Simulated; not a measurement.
# Tl4Zr2S6, r2SCAN: a self-consistent calculation at fixed positions

Program: an electronic-structure code (development build), plane waves with its own PAW datasets. The cell is strained, with displaced atoms. It was generated, and needn't be a real material.

## Input

Lengths are in Å, energies in eV and positions fractional. Keys for the starting density, mixing and convergence are left out.

```yaml
crystal:
  lattice:
    - [8.101364, -0.003953, 0.09434]
    - [-0.00188, 3.744007, 0.050693]
    - [-1.246872, 0.137841, 10.200877]
  atoms:
    - { symbol: Tl, position: [0.07081, 0.309167, 0.672458] }
    - { symbol: Tl, position: [0.940929, 0.774934, 0.332689] }
    - { symbol: Tl, position: [0.75502, 0.205447, 0.992994] }
    - { symbol: Tl, position: [0.228082, 0.763117, 0.004655] }
    - { symbol: Zr, position: [0.421195, 0.250587, 0.336647] }
    - { symbol: Zr, position: [0.585589, 0.764366, 0.678107] }
    - { symbol: S, position: [0.137552, 0.22252, 0.20104] }
    - { symbol: S, position: [0.863311, 0.74574, 0.806714] }
    - { symbol: S, position: [0.453047, 0.259942, 0.779326] }
    - { symbol: S, position: [0.541012, 0.720999, 0.211018] }
    - { symbol: S, position: [0.714015, 0.252372, 0.53198] }
    - { symbol: S, position: [0.325267, 0.77542, 0.479649] }
kpoints:
  mp_grid: { grid: [3, 5, 2], shift: [0.0, 0.0, 0.0] }
magnetization:
  spin_polarized: false
scf:
  occupations: { method: fermi_dirac }
  lower_state_search: "off"
hamiltonian:
  pseudopotentials: { kind: paw }
  xc: r2scan
basis:
  ecutwfc: 500
```

## Result

- Free energy: -59672.7109 eV per cell, -4972.7259 eV per atom (its zero depends on the PAW datasets)
- Energy extrapolated to zero smearing: -59672.7107 eV per cell
- Valence electrons: 112
- k-points at the start of the run: 16
- Spin: not polarised

Electrons near each atom are the smooth valence density's integral over a sphere (radii in Å: Tl 1.40, Zr 1.40, S 1.32). The spheres may overlap, only waves up to 11 Å⁻¹ are summed, and the values aren't ionic charges.

| Atom | Electrons |
|---|---|
| Tl 1 | 11.18 |
| Tl 2 | 11.18 |
| Tl 3 | 11.20 |
| Tl 4 | 11.19 |
| Zr 5 | 9.93 |
| Zr 6 | 9.98 |
| S 7 | 5.36 |
| S 8 | 5.38 |
| S 9 | 5.47 |
| S 10 | 5.40 |
| S 11 | 5.35 |
| S 12 | 5.45 |

Long-wave Fourier components of the smooth valence density, as the integral over the cell of the density times exp(-iG·r), in electrons:

| h k l | d, Å | Re | Im |
|---|---|---|---|
| 0 0 1 | 10.212 | -3.06 | 1.23 |
| 1 0 0 | 8.053 | -2.03 | 0.00 |
| 1 0 -1 | 6.691 | 11.9 | 0.70 |
| 1 0 1 | 6.011 | -4.00 | 0.04 |
| 0 0 2 | 5.106 | -7.18 | 0.73 |
| 1 0 -2 | 4.544 | 1.74 | 0.16 |
| 1 0 2 | 4.113 | -0.98 | 0.60 |
| 2 0 0 | 4.027 | 2.03 | -1.38 |
| 2 0 -1 | 3.894 | -31.8 | -1.61 |
| 0 1 0 | 3.743 | 2.04 | 0.71 |
| 2 0 1 | 3.613 | -7.42 | -4.58 |
| 0 1 1 | 3.545 | 6.29 | -2.56 |
| 0 1 -1 | 3.484 | -0.63 | 4.02 |
| 0 0 3 | 3.404 | 29.3 | -1.59 |

This state isn't known to be the ground state.
